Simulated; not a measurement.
# Pb2Cl2F2, r2SCAN: a self-consistent calculation at fixed positions

Program: an electronic-structure code (development build), plane waves with its own PAW datasets. The cell is strained, with displaced atoms. It was generated, and needn't be a real material.

## Input

Lengths are in Å, energies in eV and positions fractional. Keys for the starting density, mixing and convergence are left out.

```yaml
crystal:
  lattice:
    - [4.047822, 0.118905, -0.000251]
    - [0.118905, 4.011354, 0.018697]
    - [-0.000442, 0.032961, 7.080274]
  atoms:
    - { symbol: Pb, position: [0.026136, 0.455891, 0.219463] }
    - { symbol: Pb, position: [0.524842, 0.036722, 0.775286] }
    - { symbol: Cl, position: [0.013316, 0.434779, 0.646515] }
    - { symbol: Cl, position: [0.538462, 0.02842, 0.337828] }
    - { symbol: F, position: [0.497794, 0.483145, 0.002964] }
    - { symbol: F, position: [0.003236, 0.982971, 0.012203] }
kpoints:
  mp_grid: { grid: [5, 5, 3], shift: [0.5, 0.5, 0.0] }
magnetization:
  spin_polarized: false
scf:
  occupations: { method: fermi_dirac, width: 0.0367 }
  lower_state_search: "off"
hamiltonian:
  pseudopotentials: { kind: paw }
  xc: r2scan
basis:
  ecutwfc: 500
```

## Result

- Free energy: -27634.0631 eV per cell, -4605.6772 eV per atom (its zero depends on the PAW datasets)
- Energy extrapolated to zero smearing: -27634.0631 eV per cell
- Valence electrons: 56
- k-points at the start of the run: 38
- Spin: not polarised

Electrons near each atom are the smooth valence density's integral over a sphere (radii in Å: Pb 1.40, Cl 1.28, F 0.96). The spheres may overlap, only waves up to 11 Å⁻¹ are summed, and the values aren't ionic charges.

| Atom | Electrons |
|---|---|
| Pb 1 | 11.81 |
| Pb 2 | 11.78 |
| Cl 3 | 6.28 |
| Cl 4 | 6.28 |
| F 5 | 6.71 |
| F 6 | 6.71 |

Long-wave Fourier components of the smooth valence density, as the integral over the cell of the density times exp(-iG·r), in electrons:

| h k l | d, Å | Re | Im |
|---|---|---|---|
| 0 0 1 | 7.080 | 10.7 | -0.96 |
| 1 0 0 | 4.043 | 0.11 | 0.48 |
| 0 1 0 | 4.006 | 0.45 | -7.43 |
| 0 0 2 | 3.540 | -7.45 | -1.93 |
| 1 0 -1 | 3.511 | 1.39 | 9.47 |
| 1 0 1 | 3.510 | -1.67 | -10.6 |
| 0 1 1 | 3.501 | 0.25 | 10.0 |
| 0 1 -1 | 3.473 | -0.47 | -8.50 |
| 1 1 0 | 2.933 | -9.56 | 3.33 |
| 1 -1 0 | 2.765 | -8.44 | 2.95 |
| 1 1 1 | 2.716 | 10.0 | 1.25 |
| 1 1 -1 | 2.704 | 12.6 | 1.29 |
| 0 1 2 | 2.665 | -1.63 | 12.4 |
| 1 0 -2 | 2.664 | 2.15 | 9.90 |

This state isn't known to be the ground state.
